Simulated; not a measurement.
# In5IrYb, r2SCAN +U: a self-consistent calculation at fixed positions

Program: an electronic-structure code (development build), plane waves with its own PAW datasets. The cell is strained, with displaced atoms. It was generated, and needn't be a real material.

## Input

Lengths are in Å, energies in eV and positions fractional. Keys for the starting density, mixing and convergence are left out.

```yaml
crystal:
  lattice:
    - [4.555052, 0.017114, -0.166133]
    - [0.017114, 4.563428, 0.054626]
    - [-0.266199, 0.087529, 7.301939]
  atoms:
    - { symbol: In, position: [0.495236, 0.516013, 0.967072] }
    - { symbol: Ir, position: [0.037083, 0.019614, 0.488627] }
    - { symbol: In, position: [0.497989, 0.002912, 0.301967] }
    - { symbol: In, position: [0.991644, 0.516125, 0.270803] }
    - { symbol: In, position: [0.505414, 0.018446, 0.729551] }
    - { symbol: In, position: [0.988337, 0.507845, 0.689738] }
    - { symbol: Yb, position: [0.983458, 0.033041, 0.014657] }
kpoints:
  mp_grid: { grid: [4, 4, 3], shift: [0.0, 0.0, 0.5] }
magnetization:
  spin_polarized: false
scf:
  occupations: { method: gaussian, width: 0.1427 }
hamiltonian:
  pseudopotentials: { kind: paw }
  xc: r2scan
  hubbard:
    projectors: all-electron-ortho-atomic
    sites:
      - { species: Ir, l: d, u_eff: 3.6 }
      - { species: Yb, l: f, u_eff: 3.66 }
basis:
  ecutwfc: 500
```

## Result

- Free energy: -53813.0676 eV per cell, -7687.5811 eV per atom (its zero depends on the PAW datasets)
- Energy extrapolated to zero smearing: -53813.0534 eV per cell
- Valence electrons: 106
- k-points at the start of the run: 26
- Spin: not polarised

Electrons near each atom are the smooth valence density's integral over a sphere (radii in Å: In 1.40, Ir 1.40, Yb 1.40). The spheres may overlap, only waves up to 11 Å⁻¹ are summed, and the values aren't ionic charges.

| Atom | Electrons |
|---|---|
| In 1 | 11.61 |
| Ir 2 | 16.21 |
| In 3 | 11.59 |
| In 4 | 11.59 |
| In 5 | 11.61 |
| In 6 | 11.55 |
| Yb 7 | 22.26 |

Eigenvalues of the Hubbard occupation matrices (for one spin):

- Ir 2 5d: 0.79 0.80 0.82 0.90 0.91
- Yb 7 4f: 0.97 0.98 0.98 0.99 0.99 0.99 0.99

Long-wave Fourier components of the smooth valence density, as the integral over the cell of the density times exp(-iG·r), in electrons:

| h k l | d, Å | Re | Im |
|---|---|---|---|
| 0 0 1 | 7.286 | 6.96 | -0.98 |
| 0 1 0 | 4.562 | 23.0 | -4.62 |
| 1 0 0 | 4.546 | 22.9 | 0.11 |
| 1 0 -1 | 3.990 | -2.50 | 9.90 |
| 0 1 1 | 3.910 | -1.80 | -5.12 |
| 0 1 -1 | 3.825 | -3.14 | 2.02 |
| 1 0 1 | 3.736 | -3.23 | -1.18 |
| 0 0 2 | 3.643 | 7.51 | 1.18 |
| 1 1 0 | 3.235 | 3.11 | -4.66 |
| 1 -1 0 | 3.206 | 3.03 | 2.04 |
| 1 -1 -1 | 3.012 | 19.8 | 8.30 |
| 1 1 -1 | 2.995 | 22.2 | 1.59 |
| 1 0 -2 | 2.950 | 18.1 | 8.64 |
| 1 1 1 | 2.919 | 20.2 | 0.70 |

This state isn't known to be the ground state.
